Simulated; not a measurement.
# Dy2Os4, PBE: a self-consistent calculation at fixed positions

Program: an electronic-structure code (development build), plane waves with its own PAW datasets. The cell is disordered. It was generated, and needn't be a real material.

## Input

Lengths are in Å, energies in eV and positions fractional. Keys for the starting density, mixing and convergence are left out.

```yaml
crystal:
  lattice:
    - [5.26139, 0.605979, -0.286758]
    - [0.524469, 4.141946, 0.849644]
    - [-0.035624, -0.150237, 5.217854]
  atoms:
    - { symbol: Dy, position: [0.901177, 0.724765, 0.261079] }
    - { symbol: Dy, position: [0.222664, 0.071146, 0.54284] }
    - { symbol: Os, position: [0.727109, 0.059253, 0.653198] }
    - { symbol: Os, position: [0.061809, 0.553021, 0.811303] }
    - { symbol: Os, position: [0.455874, 0.151344, 0.025814] }
    - { symbol: Os, position: [0.436328, 0.563582, 0.309672] }
kpoints:
  mp_grid: { grid: [4, 5, 4], shift: [0.0, 0.5, 0.5] }
magnetization:
  spin_polarized: false
scf:
  occupations: { method: fermi_dirac }
  lower_state_search: "off"
hamiltonian:
  pseudopotentials: { kind: paw }
  xc: pbe
basis:
  ecutwfc: 420
```

## Result

- Free energy: -66736.7734 eV per cell, -11122.7956 eV per atom (its zero depends on the PAW datasets)
- Energy extrapolated to zero smearing: -66736.1699 eV per cell
- Valence electrons: 104
- k-points at the start of the run: 40
- Spin: not polarised

Electrons near each atom are the smooth valence density's integral over a sphere (radii in Å: Dy 1.40, Os 1.40). The spheres may overlap, only waves up to 11 Å⁻¹ are summed, and the values aren't ionic charges.

| Atom | Electrons |
|---|---|
| Dy 1 | 18.38 |
| Dy 2 | 18.54 |
| Os 3 | 15.03 |
| Os 4 | 15.05 |
| Os 5 | 15.06 |
| Os 6 | 15.02 |

Long-wave Fourier components of the smooth valence density, as its integral over the cell times exp(-iG·r), in electrons:

| h k l | d, Å | Re | Im |
|---|---|---|---|
| 1 0 0 | 5.142 | 2.08 | -7.43 |
| 0 0 1 | 5.115 | -11.7 | -3.59 |
| 0 1 0 | 4.078 | 7.17 | 3.18 |
| 1 0 -1 | 3.836 | -8.03 | -4.19 |
| 1 1 0 | 3.644 | -17.3 | 20.7 |
| 0 1 1 | 3.532 | 6.03 | 10.9 |
| 1 0 1 | 3.448 | -2.21 | 11.6 |
| 1 1 1 | 3.110 | -10.2 | 10.0 |
| 0 1 -1 | 2.929 | -26.2 | -11.8 |
| 1 -1 0 | 2.880 | 2.83 | -15.0 |
| 1 1 -1 | 2.844 | -10.0 | 16.8 |
| 1 -1 -1 | 2.747 | -2.44 | 15.5 |
| 2 0 0 | 2.571 | 2.81 | 8.66 |
| 0 0 2 | 2.557 | -7.81 | -3.28 |

This state isn't known to be the ground state.
